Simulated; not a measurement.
# TiS2Li, PBE: a self-consistent calculation at fixed positions

Program: an electronic-structure code (development build), plane waves with its own PAW datasets. The cell matches entry 1508368 of the Crystallography Open Database, at 1.000 times its volume per atom.

## Input

Lengths are in Å, energies in eV and positions fractional. Keys for the starting density, mixing and convergence are left out.

```yaml
crystal:
  lattice:
    - [3.407823, 0.0, 0.0]
    - [-1.703911, 2.951263, 0.0]
    - [0.0, 0.0, 5.698771]
  atoms:
    - { symbol: Ti, position: [0.0, 0.0, 0.0] }
    - { symbol: S, position: [0.3333, 0.6667, 0.25] }
    - { symbol: S, position: [0.6667, 0.3333, 0.75] }
    - { symbol: Li, position: [0.0, 0.0, 0.5] }
kpoints:
  mp_grid: { grid: [6, 6, 3], shift: [0.0, 0.0, 0.0] }
magnetization:
  spin_polarized: false
scf:
  occupations: { method: fermi_dirac }
  lower_state_search: "off"
hamiltonian:
  pseudopotentials: { kind: paw }
  xc: pbe
basis:
  ecutwfc: 420
```

## Result

- Free energy: -4514.0810 eV per cell, -1128.5202 eV per atom (its zero depends on the PAW datasets)
- Energy extrapolated to zero smearing: -4514.0445 eV per cell
- Valence electrons: 27
- k-points at the start of the run: 34
- Spin: not polarised

Electrons near each atom are the smooth valence density's integral over a sphere (radii in Å: Ti 1.40, S 1.32, Li 1.40). The spheres may overlap, only waves up to 11 Å⁻¹ are summed, and the values aren't ionic charges.

| Atom | Electrons |
|---|---|
| Ti 1 | 11.18 |
| S 2 | 5.54 |
| S 3 | 5.54 |
| Li 4 | 3.24 |

Long-wave Fourier components of the smooth valence density, as its integral over the cell times exp(-iG·r), in electrons:

| h k l | d, Å | Re | Im |
|---|---|---|---|
| 0 0 1 | 5.699 | 7.65 | 0.00 |
| 0 1 0 | 2.951 | 6.47 | 0.00 |
| 1 0 0 | 2.951 | 6.47 | 0.00 |
| 1 -1 0 | 2.951 | 6.47 | 0.00 |
| 0 0 2 | 2.849 | 3.87 | 0.00 |
| 1 0 1 | 2.621 | 1.22 | 0.00 |
| 1 0 -1 | 2.621 | 8.25 | 0.00 |
| 0 1 1 | 2.621 | 8.25 | 0.00 |
| 0 1 -1 | 2.621 | 1.22 | 0.00 |
| 1 -1 1 | 2.621 | 8.25 | 0.00 |
| 1 -1 -1 | 2.621 | 1.22 | 0.00 |
| 0 1 2 | 2.050 | 7.38 | 0.00 |
| 0 1 -2 | 2.050 | 7.31 | 0.00 |
| 1 0 2 | 2.050 | 7.31 | 0.00 |

This state isn't known to be the ground state.
